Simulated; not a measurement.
# Rb, LDA: a self-consistent calculation at fixed positions

Program: an electronic-structure code (development build), plane waves with its own PAW datasets. The cell is a known structure type with other elements put in, then strained and with its atoms displaced. It was generated, and needn't be a real material.

## Input

Lengths are in Å, energies in eV and positions fractional. Keys for the starting density, mixing and convergence are left out.

```yaml
crystal:
  lattice:
    - [-2.847304, 2.823886, 2.8327]
    - [2.823575, -2.8306, 2.815686]
    - [2.821764, 2.805061, -2.839414]
  atoms:
    - { symbol: Rb, position: [0.054376, 0.141656, 0.159563] }
kpoints:
  mp_grid: { grid: [5, 5, 5], shift: [0.0, 0.0, 0.0] }
magnetization:
  spin_polarized: false
scf:
  occupations: { method: tetrahedron }
  lower_state_search: "off"
hamiltonian:
  pseudopotentials: { kind: paw }
  xc: lda
basis:
  ecutwfc: 420
```

## Result

- Free energy: -3170.7482 eV per cell, -3170.7482 eV per atom (its zero depends on the PAW datasets)
- Valence electrons: 9
- k-points at the start of the run: 63
- Spin: not polarised

Electrons near each atom are the smooth valence density's integral over a sphere (radii in Å: Rb 1.40). The spheres may overlap, only waves up to 11 Å⁻¹ are summed, and the values aren't ionic charges.

| Atom | Electrons |
|---|---|
| Rb 1 | 7.42 |

Long-wave Fourier components of the smooth valence density, as its integral over the cell times exp(-iG·r), in electrons:

| h k l | d, Å | Re | Im |
|---|---|---|---|
| 1 0 -1 | 4.010 | 4.36 | 3.40 |
| 1 -1 0 | 4.004 | 4.71 | 2.88 |
| 0 1 -1 | 3.992 | 5.48 | 0.62 |
| 1 0 0 | 3.982 | 5.18 | -1.84 |
| 0 1 0 | 3.976 | 3.46 | -4.27 |
| 0 0 1 | 3.968 | 2.95 | -4.62 |
| 1 1 -1 | 2.824 | 3.75 | -0.87 |
| 1 -1 -1 | 2.822 | 0.08 | 3.85 |
| 1 -1 1 | 2.814 | 3.44 | -1.68 |
| 2 -1 -1 | 2.316 | 0.96 | 2.54 |
| 2 0 -1 | 2.312 | 2.57 | 0.85 |
| 1 1 -2 | 2.309 | 1.93 | 1.88 |
| 2 -1 0 | 2.309 | 2.63 | 0.55 |
| 1 -2 1 | 2.306 | 2.43 | 1.13 |

This state isn't known to be the ground state.
